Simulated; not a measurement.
# Pb2Sb2C4Cl2, PBEsol: a self-consistent calculation at fixed positions

Program: an electronic-structure code (development build), plane waves with its own PAW datasets. The cell is a known structure type with other elements put in, at an estimated volume. It was generated, and needn't be a real material.

## Input

Lengths are in Å, energies in eV and positions fractional. Keys for the starting density, mixing and convergence are left out.

```yaml
crystal:
  lattice:
    - [5.664194, 0.0, 0.0]
    - [2.832097, -6.189367, 0.0]
    - [0.0, 0.0, -5.507501]
  atoms:
    - { symbol: Pb, position: [0.3812, 0.2376, 0.75] }
    - { symbol: Pb, position: [0.6188, 0.7624, 0.25] }
    - { symbol: Sb, position: [0.0795, 0.841, 0.75] }
    - { symbol: Sb, position: [0.9205, 0.159, 0.25] }
    - { symbol: C, position: [0.2183, 0.0, 0.0] }
    - { symbol: C, position: [0.7817, 0.0, 0.5] }
    - { symbol: C, position: [0.7817, 0.0, 0.0] }
    - { symbol: C, position: [0.2183, 0.0, 0.5] }
    - { symbol: Cl, position: [0.7458, 0.5084, 0.75] }
    - { symbol: Cl, position: [0.2542, 0.4916, 0.25] }
kpoints:
  mp_grid: { grid: [4, 3, 3], shift: [0.0, 0.0, 0.0] }
magnetization:
  spin_polarized: false
scf:
  occupations: { method: fermi_dirac }
  lower_state_search: "off"
hamiltonian:
  pseudopotentials: { kind: paw }
  xc: pbesol
basis:
  ecutwfc: 420
```

## Result

- Free energy: -39421.8330 eV per cell, -3942.1833 eV per atom (its zero depends on the PAW datasets)
- Energy extrapolated to zero smearing: -39421.7736 eV per cell
- Valence electrons: 88
- k-points at the start of the run: 14
- Spin: not polarised

Electrons near each atom are the smooth valence density's integral over a sphere (radii in Å: Pb 1.40, Sb 1.40, C 1.06, Cl 1.28). The spheres may overlap, only waves up to 11 Å⁻¹ are summed, and the values aren't ionic charges.

| Atom | Electrons |
|---|---|
| Pb 1 | 11.87 |
| Pb 2 | 11.87 |
| Sb 3 | 13.57 |
| Sb 4 | 13.57 |
| C 5 | 3.60 |
| C 6 | 3.60 |
| C 7 | 3.60 |
| C 8 | 3.60 |
| Cl 9 | 6.13 |
| Cl 10 | 6.13 |

Long-wave Fourier components of the smooth valence density, as its integral over the cell times exp(-iG·r), in electrons:

| h k l | d, Å | Re | Im |
|---|---|---|---|
| 0 1 0 | 6.189 | 17.8 | 0.00 |
| 1 0 0 | 5.151 | 7.54 | 0.00 |
| 1 1 0 | 5.151 | 7.53 | 0.00 |
| 0 1 1 | 4.114 | 0.36 | 0.00 |
| 0 1 -1 | 4.114 | -0.36 | 0.00 |
| 1 0 1 | 3.762 | 13.1 | 0.00 |
| 1 0 -1 | 3.762 | -13.1 | 0.00 |
| 1 1 1 | 3.762 | -13.1 | 0.00 |
| 1 1 -1 | 3.762 | 13.1 | 0.00 |
| 1 2 0 | 3.335 | 14.2 | 0.00 |
| 1 -1 0 | 3.335 | 14.2 | 0.00 |
| 0 2 0 | 3.095 | -5.92 | 0.00 |
| 1 2 1 | 2.853 | -34.5 | 0.00 |
| 1 2 -1 | 2.853 | 34.5 | 0.00 |

This state isn't known to be the ground state.
